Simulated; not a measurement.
# YRu2Ge2, PBE: a self-consistent calculation at fixed positions

Program: an electronic-structure code (development build), plane waves with its own PAW datasets. The cell is a known structure type with other elements put in, at an estimated volume. It was generated, and needn't be a real material.

## Input

Lengths are in Å, energies in eV and positions fractional. Keys for the starting density, mixing and convergence are left out.

```yaml
crystal:
  lattice:
    - [0.0, 4.230713, 0.0]
    - [4.230713, 0.0, 0.0]
    - [2.115356, 2.115356, -4.854625]
  atoms:
    - { symbol: "Y", position: [0.0, 0.0, 0.0] }
    - { symbol: Ru, position: [0.75, 0.25, 0.5] }
    - { symbol: Ru, position: [0.25, 0.75, 0.5] }
    - { symbol: Ge, position: [0.375, 0.375, 0.25] }
    - { symbol: Ge, position: [0.625, 0.625, 0.75] }
kpoints:
  mp_grid: { grid: [5, 5, 4], shift: [0.0, 0.0, 0.5] }
magnetization:
  spin_polarized: false
scf:
  occupations: { method: fermi_dirac, width: 0.0492 }
  lower_state_search: "off"
hamiltonian:
  pseudopotentials: { kind: paw }
  xc: pbe
basis:
  ecutwfc: 420
```

## Result

- Free energy: -24199.1267 eV per cell, -4839.8253 eV per atom (its zero depends on the PAW datasets)
- Energy extrapolated to zero smearing: -24199.1165 eV per cell
- Valence electrons: 71
- k-points at the start of the run: 30
- Spin: not polarised

Electrons near each atom are the smooth valence density's integral over a sphere (radii in Å: Y 1.40, Ru 1.40, Ge 1.40). The spheres may overlap, only waves up to 11 Å⁻¹ are summed, and the values aren't ionic charges.

| Atom | Electrons |
|---|---|
| Y 1 | 8.84 |
| Ru 2 | 15.42 |
| Ru 3 | 15.42 |
| Ge 4 | 13.56 |
| Ge 5 | 13.56 |

Long-wave Fourier components of the smooth valence density, as its integral over the cell times exp(-iG·r), in electrons:

| h k l | d, Å | Re | Im |
|---|---|---|---|
| 0 0 1 | 4.855 | -18.3 | 0.00 |
| 0 1 0 | 3.878 | -8.80 | 0.00 |
| 0 1 1 | 3.878 | -8.80 | 0.00 |
| 1 0 0 | 3.878 | -8.80 | 0.00 |
| 1 0 1 | 3.878 | -8.80 | 0.00 |
| 1 1 1 | 2.992 | 5.21 | 0.00 |
| 1 -1 0 | 2.992 | 5.20 | 0.00 |
| 0 1 2 | 2.571 | 16.7 | 0.00 |
| 0 1 -1 | 2.571 | 16.7 | 0.00 |
| 1 0 2 | 2.571 | 16.7 | 0.00 |
| 1 0 -1 | 2.571 | 16.7 | 0.00 |
| 1 1 0 | 2.547 | 20.5 | 0.00 |
| 1 1 2 | 2.547 | 20.5 | 0.00 |
| 1 -1 1 | 2.547 | 20.5 | 0.00 |

This state isn't known to be the ground state.
